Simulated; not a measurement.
# Re2Te4Ni4, PBE: a self-consistent calculation at fixed positions

Program: an electronic-structure code (development build), plane waves with its own PAW datasets. The cell is a known structure type with other elements put in, at an estimated volume. It was generated, and needn't be a real material.

## Input

Lengths are in Å, energies in eV and positions fractional. Keys for the starting density, mixing and convergence are left out.

```yaml
crystal:
  lattice:
    - [3.771882, 0.0, 0.0]
    - [-1.885941, 3.266549, 0.0]
    - [0.0, 0.0, 15.108791]
  atoms:
    - { symbol: Re, position: [0.3333, 0.6667, 0.25] }
    - { symbol: Re, position: [0.6666, 0.3333, 0.75] }
    - { symbol: Te, position: [0.3333, 0.6667, 0.58729] }
    - { symbol: Te, position: [0.6666, 0.3333, 0.08729] }
    - { symbol: Te, position: [0.3333, 0.6667, 0.91271] }
    - { symbol: Te, position: [0.6667, 0.3334, 0.41271] }
    - { symbol: Ni, position: [0.0, 0.0, 0.1658] }
    - { symbol: Ni, position: [0.0, 0.0, 0.6658] }
    - { symbol: Ni, position: [0.0, 0.0, 0.3342] }
    - { symbol: Ni, position: [0.0, 0.0, 0.8342] }
kpoints:
  mp_grid: { grid: [6, 6, 2], shift: [0.0, 0.0, 0.0] }
magnetization:
  spin_polarized: false
scf:
  occupations: { method: fermi_dirac }
  lower_state_search: "off"
hamiltonian:
  pseudopotentials: { kind: paw }
  xc: pbe
basis:
  ecutwfc: 420
```

## Result

- Free energy: -73013.0750 eV per cell, -7301.3075 eV per atom (its zero depends on the PAW datasets)
- Energy extrapolated to zero smearing: -73012.9196 eV per cell
- Valence electrons: 166
- k-points at the start of the run: 40
- Spin: not polarised

Electrons near each atom are the smooth valence density's integral over a sphere (radii in Å: Re 1.40, Te 1.40, Ni 1.38). The spheres may overlap, only waves up to 11 Å⁻¹ are summed, and the values aren't ionic charges.

| Atom | Electrons |
|---|---|
| Re 1 | 13.50 |
| Re 2 | 13.50 |
| Te 3 | 14.18 |
| Te 4 | 14.18 |
| Te 5 | 14.18 |
| Te 6 | 14.18 |
| Ni 7 | 18.24 |
| Ni 8 | 18.24 |
| Ni 9 | 18.24 |
| Ni 10 | 18.24 |

Long-wave Fourier components of the smooth valence density, as its integral over the cell times exp(-iG·r), in electrons:

| h k l | d, Å | Re | Im |
|---|---|---|---|
| 0 0 2 | 7.554 | -34.2 | 0.00 |
| 0 0 4 | 3.777 | -36.9 | 0.00 |
| 0 1 0 | 3.267 | 27.7 | 0.00 |
| 1 0 0 | 3.267 | 27.7 | -0.01 |
| 1 -1 0 | 3.267 | 27.7 | -0.01 |
| 0 1 1 | 3.193 | -2.67 | 0.00 |
| 0 1 -1 | 3.193 | 2.68 | -0.01 |
| 1 0 1 | 3.193 | 2.68 | 0.00 |
| 1 0 -1 | 3.193 | -2.69 | 0.00 |
| 1 -1 1 | 3.193 | -2.68 | 0.00 |
| 1 -1 -1 | 3.193 | 2.68 | 0.00 |
| 0 1 2 | 2.998 | -27.1 | 0.00 |
| 0 1 -2 | 2.998 | -27.1 | 0.01 |
| 1 0 2 | 2.998 | -27.1 | 0.01 |

This state isn't known to be the ground state.
